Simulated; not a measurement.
# Cu4S8Yb4, a composed functional: a self-consistent calculation at fixed positions

Program: an electronic-structure code (development build), plane waves with its own PAW datasets. The cell is strained, with displaced atoms. It was generated, and needn't be a real material.

## Input

Lengths are in Å, energies in eV and positions fractional. Keys for the starting density, mixing and convergence are left out.

```yaml
crystal:
  lattice:
    - [13.319505, -0.379802, 0.053596]
    - [-0.112878, 3.984491, -0.034971]
    - [0.025358, -0.055672, 6.143588]
  atoms:
    - { symbol: Cu, position: [0.444026, 0.252411, 0.393315] }
    - { symbol: Cu, position: [0.054393, 0.760678, 0.906459] }
    - { symbol: Cu, position: [0.945971, 0.23557, 0.111123] }
    - { symbol: Cu, position: [0.547134, 0.75861, 0.590705] }
    - { symbol: S, position: [0.287644, 0.2534, 0.22153] }
    - { symbol: S, position: [0.214846, 0.784133, 0.741894] }
    - { symbol: S, position: [0.798235, 0.268654, 0.283216] }
    - { symbol: S, position: [0.708967, 0.762808, 0.782129] }
    - { symbol: Yb, position: [0.136919, 0.230429, 0.497311] }
    - { symbol: Yb, position: [0.364124, 0.768324, 0.984455] }
    - { symbol: Yb, position: [0.625468, 0.254012, 0.016173] }
    - { symbol: Yb, position: [0.865198, 0.737557, 0.51216] }
    - { symbol: S, position: [0.461567, 0.261529, 0.762583] }
    - { symbol: S, position: [0.039141, 0.792015, 0.278827] }
    - { symbol: S, position: [0.963441, 0.255031, 0.721017] }
    - { symbol: S, position: [0.535606, 0.69163, 0.255686] }
kpoints:
  mp_grid: { grid: [2, 5, 3], shift: [0.5, 0.5, 0.0] }
magnetization:
  spin_polarized: false
scf:
  occupations: { method: fermi_dirac }
  lower_state_search: "off"
hamiltonian:
  pseudopotentials: { kind: paw }
  xc:
    exchange: { pbe: { weight: 1.0, kappa: 1.3, mu: 0.268 } }
    correlation: lyp
basis:
  ecutwfc: 420
```

## Result

- Free energy: -89396.4371 eV per cell, -5587.2773 eV per atom (its zero depends on the PAW datasets)
- Energy extrapolated to zero smearing: -89396.0378 eV per cell
- Valence electrons: 220
- k-points at the start of the run: 15
- Spin: not polarised

Electrons near each atom are the smooth valence density's integral over a sphere (radii in Å: Cu 1.40, S 1.32, Yb 1.40). The spheres may overlap, only waves up to 11 Å⁻¹ are summed, and the values aren't ionic charges.

| Atom | Electrons |
|---|---|
| Cu 1 | 18.67 |
| Cu 2 | 18.47 |
| Cu 3 | 18.52 |
| Cu 4 | 18.72 |
| S 5 | 5.50 |
| S 6 | 5.51 |
| S 7 | 5.54 |
| S 8 | 5.45 |
| Yb 9 | 22.11 |
| Yb 10 | 22.12 |
| Yb 11 | 22.05 |
| Yb 12 | 22.15 |
| S 13 | 5.56 |
| S 14 | 5.55 |
| S 15 | 5.50 |
| S 16 | 5.70 |

Long-wave Fourier components of the smooth valence density, as its integral over the cell times exp(-iG·r), in electrons:

| h k l | d, Å | Re | Im |
|---|---|---|---|
| 1 0 0 | 13.303 | -1.14 | -2.61 |
| 2 0 0 | 6.652 | 47.1 | 1.96 |
| 0 0 1 | 6.143 | -1.61 | -1.73 |
| 1 0 1 | 5.593 | -3.53 | -1.17 |
| 1 0 -1 | 5.561 | -7.62 | -1.73 |
| 2 0 1 | 4.529 | 19.2 | -4.15 |
| 2 0 -1 | 4.496 | -19.3 | 0.56 |
| 3 0 0 | 4.434 | -4.02 | 2.63 |
| 0 1 0 | 3.979 | 5.54 | -0.50 |
| 1 -1 0 | 3.873 | 4.03 | -6.34 |
| 1 1 0 | 3.754 | 3.25 | -4.94 |
| 3 0 1 | 3.608 | 88.3 | 0.65 |
| 3 0 -1 | 3.583 | 83.0 | 2.74 |
| 2 -1 0 | 3.503 | 20.6 | -0.91 |

This state isn't known to be the ground state.
